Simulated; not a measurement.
# Br6TeCs2, PBE0: a self-consistent calculation at fixed positions

Program: an electronic-structure code (development build), plane waves with its own PAW datasets. The cell is strained, with displaced atoms. It was generated, and needn't be a real material.

## Input

Lengths are in Å, energies in eV and positions fractional. Keys for the starting density, mixing and convergence are left out.

```yaml
crystal:
  lattice:
    - [-0.004175, 5.551828, 5.555496]
    - [5.560819, 0.000548, 5.550774]
    - [5.558733, 5.545019, 0.002634]
  atoms:
    - { symbol: Br, position: [0.737469, 0.23104, 0.283582] }
    - { symbol: Br, position: [0.267617, 0.759893, 0.246894] }
    - { symbol: Br, position: [0.264732, 0.744524, 0.734451] }
    - { symbol: Br, position: [0.727855, 0.230703, 0.797036] }
    - { symbol: Br, position: [0.244019, 0.252108, 0.724232] }
    - { symbol: Br, position: [0.746497, 0.756075, 0.244006] }
    - { symbol: Te, position: [0.020856, 0.990439, 0.998664] }
    - { symbol: Cs, position: [0.272205, 0.285865, 0.234851] }
    - { symbol: Cs, position: [0.740847, 0.700819, 0.792063] }
kpoints:
  mp_grid: { grid: [2, 2, 2], shift: [0, 0, 0] }
magnetization:
  spin_polarized: false
scf:
  occupations: { method: fermi_dirac }
hamiltonian:
  pseudopotentials: { kind: paw }
  xc: pbe0
basis:
  ecutwfc: 420
```

## Result

The hybrid ran on the mesh above. Its free energy and density were then corrected to a 3×3×3 mesh, by adding the change that a PBE run showed between the two meshes.

- Free energy: -35052.0577 eV per cell, -3894.6731 eV per atom (its zero depends on the PAW datasets)
- Valence electrons: 76
- k-points at the start of the run: 8
- Spin: not polarised

Electrons near each atom are the smooth valence density's integral over a sphere (radii in Å: Br 1.40, Te 1.40, Cs 1.40). The spheres may overlap, only waves up to 11 Å⁻¹ are summed, and the values aren't ionic charges.

| Atom | Electrons |
|---|---|
| Br 1 | 6.01 |
| Br 2 | 6.04 |
| Br 3 | 6.01 |
| Br 4 | 6.05 |
| Br 5 | 6.05 |
| Br 6 | 6.03 |
| Te 7 | 13.65 |
| Cs 8 | 6.68 |
| Cs 9 | 6.68 |

Long-wave Fourier components of the smooth valence density, as the integral over the cell of the density times exp(-iG·r), in electrons:

| h k l | d, Å | Re | Im |
|---|---|---|---|
| 1 0 0 | 6.419 | 9.86 | -1.61 |
| 1 1 1 | 6.413 | 16.1 | -0.85 |
| 0 1 0 | 6.412 | 11.8 | 0.72 |
| 0 0 1 | 6.409 | 15.4 | -0.38 |
| 0 1 1 | 5.562 | 11.4 | 0.84 |
| 1 1 0 | 5.552 | 11.9 | 0.25 |
| 1 0 1 | 5.548 | 11.4 | 2.02 |
| 1 -1 0 | 3.930 | 11.3 | -1.57 |
| 1 0 -1 | 3.930 | 11.0 | 0.22 |
| 1 2 1 | 3.929 | 10.7 | -2.33 |
| 2 1 1 | 3.927 | 11.3 | -3.64 |
| 1 1 2 | 3.926 | 11.7 | 1.83 |
| 0 1 -1 | 3.922 | 10.9 | 2.41 |
| 1 -1 -1 | 3.354 | 9.52 | -2.14 |

This state isn't known to be the ground state.
